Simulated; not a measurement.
# KAlS2NO7, r2SCAN: a self-consistent calculation at fixed positions

Program: an electronic-structure code (development build), plane waves with its own PAW datasets. The cell is a crystal's, with a point defect. It was generated, and needn't be a real material.

## Input

Lengths are in Å, energies in eV and positions fractional. Keys for the starting density, mixing and convergence are left out.

```yaml
crystal:
  lattice:
    - [4.778735, -0.008327, -0.017739]
    - [-2.396579, 4.196958, 0.044677]
    - [-0.030005, 0.069935, 8.292727]
  atoms:
    - { symbol: K, position: [0.005005, 0.995679, 0.014674] }
    - { symbol: Al, position: [0.00754, 0.995146, 0.496232] }
    - { symbol: S, position: [0.350978, 0.661248, 0.247675] }
    - { symbol: S, position: [0.677211, 0.325919, 0.773687] }
    - { symbol: "N", position: [0.345895, 0.671271, 0.007742] }
    - { symbol: O, position: [0.675743, 0.325771, 0.98766] }
    - { symbol: O, position: [0.305689, 0.307635, 0.32321] }
    - { symbol: O, position: [0.66771, 0.9704, 0.307733] }
    - { symbol: O, position: [0.00623, 0.671997, 0.314898] }
    - { symbol: O, position: [0.356247, 0.351153, 0.675157] }
    - { symbol: O, position: [0.986322, 0.680704, 0.672547] }
    - { symbol: O, position: [0.665039, 0.025108, 0.698427] }
kpoints:
  mp_grid: { grid: [4, 4, 2], shift: [0.5, 0.0, 0.0] }
magnetization:
  spin_polarized: false
scf:
  occupations: { method: gaussian, width: 0.1673 }
  lower_state_search: "off"
hamiltonian:
  pseudopotentials: { kind: paw }
  xc: r2scan
basis:
  ecutwfc: 500
```

## Result

- Free energy: -8248.2429 eV per cell, -687.3536 eV per atom (its zero depends on the PAW datasets)
- Energy extrapolated to zero smearing: -8248.1908 eV per cell
- Valence electrons: 71
- k-points at the start of the run: 16
- Spin: not polarised

Electrons near each atom are the smooth valence density's integral over a sphere (radii in Å: K 1.40, Al 1.40, S 1.32, N 1.02, O 0.95). The spheres may overlap, only waves up to 11 Å⁻¹ are summed, and the values aren't ionic charges.

| Atom | Electrons |
|---|---|
| K 1 | 7.89 |
| Al 2 | 1.77 |
| S 3 | 6.53 |
| S 4 | 6.58 |
| N 5 | 4.37 |
| O 6 | 5.48 |
| O 7 | 5.66 |
| O 8 | 5.75 |
| O 9 | 5.60 |
| O 10 | 5.56 |
| O 11 | 5.59 |
| O 12 | 5.74 |

Long-wave Fourier components of the smooth valence density, as its integral over the cell times exp(-iG·r), in electrons:

| h k l | d, Å | Re | Im |
|---|---|---|---|
| 0 0 1 | 8.292 | 3.20 | -0.78 |
| 0 1 0 | 4.192 | 0.20 | -0.48 |
| 1 -1 0 | 4.158 | 0.13 | -1.23 |
| 0 0 2 | 4.146 | -11.1 | -0.18 |
| 1 0 0 | 4.146 | -0.66 | 1.46 |
| 0 1 1 | 3.767 | 8.62 | -2.32 |
| 1 -1 -1 | 3.739 | -7.51 | 2.03 |
| 0 1 -1 | 3.716 | -4.93 | -0.13 |
| 1 0 1 | 3.711 | -6.62 | 0.60 |
| 1 0 -1 | 3.705 | 7.04 | 3.93 |
| 1 -1 1 | 3.695 | 6.01 | -2.03 |
| 0 1 2 | 2.973 | 3.44 | -1.36 |
| 1 -1 -2 | 2.958 | 3.68 | -0.99 |
| 1 0 2 | 2.934 | 3.00 | -1.21 |

This state isn't known to be the ground state.
